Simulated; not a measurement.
# LiCs2F6Ga, a composed functional: a self-consistent calculation at fixed positions

Program: an electronic-structure code (development build), plane waves with its own PAW datasets. The cell is strained, with displaced atoms. It was generated, and needn't be a real material.

## Input

Lengths are in Å, energies in eV and positions fractional. Keys for the starting density, mixing and convergence are left out.

```yaml
crystal:
  lattice:
    - [3.037978, 5.442186, 0.060129]
    - [-2.916179, 5.371865, 0.034562]
    - [0.020809, 0.044496, 4.997011]
  atoms:
    - { symbol: Li, position: [0.023517, 0.996385, 0.539274] }
    - { symbol: Cs, position: [0.317987, 0.347024, 0.243848] }
    - { symbol: Cs, position: [0.654752, 0.701847, 0.709159] }
    - { symbol: F, position: [0.127323, 0.195478, 0.767483] }
    - { symbol: F, position: [0.728924, 0.12444, 0.78828] }
    - { symbol: F, position: [0.140991, 0.715563, 0.7732] }
    - { symbol: F, position: [0.30527, 0.852243, 0.258876] }
    - { symbol: F, position: [0.86571, 0.86926, 0.251128] }
    - { symbol: F, position: [0.834909, 0.301845, 0.231243] }
    - { symbol: Ga, position: [0.004527, 0.017269, 0.994683] }
kpoints:
  mp_grid: { grid: [4, 4, 4], shift: [0.0, 0.0, 0.0] }
magnetization:
  spin_polarized: false
scf:
  occupations: { method: fermi_dirac }
  lower_state_search: "off"
hamiltonian:
  pseudopotentials: { kind: paw }
  xc: { exchange: r2scan, correlation: pbe }
basis:
  ecutwfc: 500
```

## Result

- Free energy: -20237.0097 eV per cell, -2023.7010 eV per atom (its zero depends on the PAW datasets)
- Energy extrapolated to zero smearing: -20237.0097 eV per cell
- Valence electrons: 76
- k-points at the start of the run: 36
- Spin: not polarised

Electrons near each atom are the smooth valence density's integral over a sphere (radii in Å: Li 1.40, Cs 1.40, F 0.96, Ga 1.40). The spheres may overlap, only waves up to 11 Å⁻¹ are summed, and the values aren't ionic charges.

| Atom | Electrons |
|---|---|
| Li 1 | 3.72 |
| Cs 2 | 6.73 |
| Cs 3 | 6.72 |
| F 4 | 6.75 |
| F 5 | 6.81 |
| F 6 | 6.78 |
| F 7 | 6.74 |
| F 8 | 6.76 |
| F 9 | 6.77 |
| Ga 10 | 13.03 |

Long-wave Fourier components of the smooth valence density, as its integral over the cell times exp(-iG·r), in electrons:

| h k l | d, Å | Re | Im |
|---|---|---|---|
| 1 1 0 | 5.405 | 18.9 | -0.74 |
| 1 0 0 | 5.266 | 20.8 | -0.02 |
| 0 1 0 | 5.165 | 19.8 | -0.85 |
| 0 0 1 | 4.996 | 10.9 | 0.40 |
| 1 1 1 | 3.701 | 9.13 | -0.77 |
| 1 0 1 | 3.653 | 9.63 | 2.62 |
| 1 1 -1 | 3.637 | 10.3 | 2.42 |
| 1 0 -1 | 3.596 | 9.32 | -2.23 |
| 0 1 1 | 3.593 | 8.81 | -2.90 |
| 0 1 -1 | 3.589 | 8.04 | -5.01 |
| 2 1 0 | 3.115 | 8.04 | 2.32 |
| 1 2 0 | 3.052 | 7.46 | 1.13 |
| 1 -1 0 | 2.976 | 6.96 | 4.61 |
| 2 2 0 | 2.703 | -5.55 | 0.84 |

This state isn't known to be the ground state.
